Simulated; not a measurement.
# Si4Re4La2, r2SCAN: a self-consistent calculation at fixed positions

Program: an electronic-structure code (development build), plane waves with its own PAW datasets. The cell matches entry 1530561 of the Crystallography Open Database, at 1.017 times its volume per atom.

## Input

Lengths are in Å, energies in eV and positions fractional. Keys for the starting density, mixing and convergence are left out.

```yaml
crystal:
  lattice:
    - [0.0, 4.139566, 0.0]
    - [4.230081, 0.0, 0.0]
    - [2.115041, 2.069783, -10.504803]
  atoms:
    - { symbol: Si, position: [0.606, 0.356, 0.288] }
    - { symbol: Si, position: [0.394, 0.644, 0.712] }
    - { symbol: Re, position: [0.9629, 0.7129, 0.5742] }
    - { symbol: Re, position: [0.0371, 0.2871, 0.4258] }
    - { symbol: Re, position: [0.4619, 0.2119, 0.5762] }
    - { symbol: Re, position: [0.5381, 0.7881, 0.4238] }
    - { symbol: La, position: [0.165, 0.915, 0.17] }
    - { symbol: La, position: [0.835, 0.085, 0.83] }
    - { symbol: Si, position: [0.716, 0.466, 0.068] }
    - { symbol: Si, position: [0.284, 0.534, 0.932] }
kpoints:
  mp_grid: { grid: [5, 4, 2], shift: [0.0, 0.5, 0.0] }
magnetization:
  spin_polarized: true
  magnetic_field: 256.72
scf:
  occupations: { method: cold, width: 0.0277 }
hamiltonian:
  pseudopotentials: { kind: paw }
  xc: r2scan
basis:
  ecutwfc: 500
```

## Result

- Free energy: -58614.3900 eV per cell, -5861.4390 eV per atom (its zero depends on the PAW datasets)
- Energy extrapolated to zero smearing: -58614.3900 eV per cell
- Valence electrons: 98
- k-points at the start of the run: 20
- Spin: collinear, with every site's spin moment under 0.01 μB

Electrons near each atom are the smooth valence density's integral over a sphere (radii in Å: Si 1.40, Re 1.40, La 1.40). The spheres may overlap, only waves up to 11 Å⁻¹ are summed, and the values aren't ionic charges.

| Atom | Electrons |
|---|---|
| Si 1 | 3.87 |
| Si 2 | 3.87 |
| Re 3 | 13.92 |
| Re 4 | 13.92 |
| Re 5 | 13.91 |
| Re 6 | 13.91 |
| La 7 | 8.26 |
| La 8 | 8.26 |
| Si 9 | 3.51 |
| Si 10 | 3.51 |

Long-wave Fourier components of the smooth valence density, as its integral over the cell times exp(-iG·r), in electrons:

| h k l | d, Å | Re | Im |
|---|---|---|---|
| 0 0 1 | 10.505 | -36.2 | 0.00 |
| 0 0 2 | 5.252 | 19.1 | 0.00 |
| 0 1 0 | 4.147 | 4.27 | 0.00 |
| 0 1 1 | 4.147 | 4.27 | 0.00 |
| 1 0 0 | 4.061 | 2.15 | 0.00 |
| 1 0 1 | 4.061 | -2.15 | 0.00 |
| 0 1 -1 | 3.621 | -0.24 | 0.00 |
| 0 1 2 | 3.621 | -0.24 | 0.00 |
| 1 0 2 | 3.564 | -6.69 | 0.00 |
| 1 0 -1 | 3.564 | 6.69 | 0.00 |
| 0 0 3 | 3.502 | -12.9 | 0.00 |
| 0 1 3 | 2.981 | -7.36 | 0.00 |
| 0 1 -2 | 2.981 | -7.35 | 0.00 |
| 1 0 3 | 2.949 | -4.14 | 0.00 |

This state isn't known to be the ground state.
